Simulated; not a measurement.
# K4CdGe2, r2SCAN: a self-consistent calculation at fixed positions

Program: an electronic-structure code (development build), plane waves with its own PAW datasets. The cell is a known structure type with other elements put in, at an estimated volume. It was generated, and needn't be a real material.

## Input

Lengths are in Å, energies in eV and positions fractional. Keys for the starting density, mixing and convergence are left out.

```yaml
crystal:
  lattice:
    - [5.691517, 0.0, 0.0]
    - [-2.845758, 4.928999, 0.0]
    - [-2.845758, 1.643, 9.073173]
  atoms:
    - { symbol: K, position: [0.20859, 0.79141, 0.62577] }
    - { symbol: K, position: [0.79141, 0.20859, 0.37423] }
    - { symbol: K, position: [0.39171, 0.60829, 0.17513] }
    - { symbol: K, position: [0.60829, 0.39171, 0.82487] }
    - { symbol: Cd, position: [0.0, 0.0, 0.0] }
    - { symbol: Ge, position: [0.0892, 0.9108, 0.2676] }
    - { symbol: Ge, position: [0.9108, 0.0892, 0.7324] }
kpoints:
  mp_grid: { grid: [4, 4, 2], shift: [0.5, 0.5, 0.5] }
magnetization:
  spin_polarized: false
scf:
  occupations: { method: fermi_dirac }
  lower_state_search: "off"
hamiltonian:
  pseudopotentials: { kind: paw }
  xc: r2scan
basis:
  ecutwfc: 500
```

## Result

- Free energy: -23043.8773 eV per cell, -3291.9825 eV per atom (its zero depends on the PAW datasets)
- Energy extrapolated to zero smearing: -23043.7900 eV per cell
- Valence electrons: 84
- k-points at the start of the run: 10
- Spin: not polarised

Electrons near each atom are the smooth valence density's integral over a sphere (radii in Å: K 1.40, Cd 1.40, Ge 1.40). The spheres may overlap, only waves up to 11 Å⁻¹ are summed, and the values aren't ionic charges.

| Atom | Electrons |
|---|---|
| K 1 | 7.85 |
| K 2 | 7.85 |
| K 3 | 7.84 |
| K 4 | 7.84 |
| Cd 5 | 18.92 |
| Ge 6 | 12.84 |
| Ge 7 | 12.84 |

Long-wave Fourier components of the smooth valence density, as its integral over the cell times exp(-iG·r), in electrons:

| h k l | d, Å | Re | Im |
|---|---|---|---|
| 0 0 1 | 9.073 | 11.9 | 0.00 |
| 0 1 0 | 4.850 | 30.3 | 0.00 |
| 1 0 0 | 4.850 | 30.3 | 0.00 |
| 1 -1 -1 | 4.850 | 30.3 | 0.00 |
| 0 1 1 | 4.634 | 18.2 | 0.00 |
| 1 0 -1 | 4.634 | 18.2 | 0.00 |
| 1 -1 0 | 4.634 | 18.2 | 0.00 |
| 0 0 2 | 4.537 | -14.5 | 0.00 |
| 0 1 -1 | 3.992 | -3.32 | 0.00 |
| 1 0 1 | 3.992 | -3.32 | 0.00 |
| 1 -1 -2 | 3.992 | -3.33 | 0.00 |
| 0 1 2 | 3.654 | 17.4 | 0.00 |
| 1 0 -2 | 3.654 | 17.4 | 0.00 |
| 1 -1 1 | 3.654 | 17.4 | 0.00 |

This state isn't known to be the ground state.
